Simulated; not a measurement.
# TlSc3B, a composed functional: a self-consistent calculation at fixed positions

Program: an electronic-structure code (development build), plane waves with its own PAW datasets. The cell is a slab in vacuum. It was generated, and needn't be a real material.

## Input

Lengths are in Å, energies in eV and positions fractional. Keys for the starting density, mixing and convergence are left out.

```yaml
crystal:
  lattice:
    - [4.505161, 0.0, 0.0]
    - [-0.033803, -4.552248, 0.0]
    - [0.0, 0.0, 12.937032]
  atoms:
    - { symbol: Tl, position: [0.017494, 0.044099, 0.256423] }
    - { symbol: Sc, position: [0.553975, 0.490785, 0.254287] }
    - { symbol: Sc, position: [0.517691, 0.974299, 0.08723] }
    - { symbol: Sc, position: [0.018867, 0.477219, 0.093813] }
    - { symbol: B, position: [0.48802, 0.50656, 0.089864] }
kpoints:
  mp_grid: { grid: [4, 4, 1], shift: [0.0, 0.5, 0.0] }
magnetization:
  spin_polarized: false
scf:
  occupations: { method: fermi_dirac }
  lower_state_search: "off"
hamiltonian:
  pseudopotentials: { kind: paw }
  xc:
    exchange: { pbe: { weight: 1.0, kappa: 0.796, mu: 0.2377 } }
    correlation: pbesol
basis:
  ecutwfc: 420
```

## Result

- Free energy: -18078.2814 eV per cell, -3615.6563 eV per atom (its zero depends on the PAW datasets)
- Energy extrapolated to zero smearing: -18078.2176 eV per cell
- Valence electrons: 49
- k-points at the start of the run: 8
- Spin: not polarised

Electrons near each atom are the smooth valence density's integral over a sphere (radii in Å: Tl 1.40, Sc 1.40, B 1.15). The spheres may overlap, only waves up to 11 Å⁻¹ are summed, and the values aren't ionic charges.

| Atom | Electrons |
|---|---|
| Tl 1 | 11.42 |
| Sc 2 | 9.63 |
| Sc 3 | 9.69 |
| Sc 4 | 9.75 |
| B 5 | 3.03 |

Long-wave Fourier components of the smooth valence density, as its integral over the cell times exp(-iG·r), in electrons:

| h k l | d, Å | Re | Im |
|---|---|---|---|
| 0 0 1 | 12.937 | 19.5 | -36.0 |
| 0 0 2 | 6.468 | -11.7 | -18.4 |
| 0 1 0 | 4.552 | -1.37 | -2.85 |
| 1 0 0 | 4.505 | -0.56 | 1.37 |
| 0 0 3 | 4.312 | -1.09 | -0.87 |
| 0 1 1 | 4.294 | -5.07 | 0.85 |
| 0 1 -1 | 4.294 | 0.81 | -0.09 |
| 1 0 1 | 4.255 | -0.96 | -1.03 |
| 1 0 -1 | 4.255 | -3.91 | 0.60 |
| 0 1 2 | 3.723 | -0.73 | 5.44 |
| 0 1 -2 | 3.723 | -1.50 | 0.47 |
| 1 0 2 | 3.697 | -3.07 | 0.39 |
| 1 0 -2 | 3.697 | -2.63 | -3.60 |
| 0 0 4 | 3.234 | 4.04 | -13.4 |

This state isn't known to be the ground state.
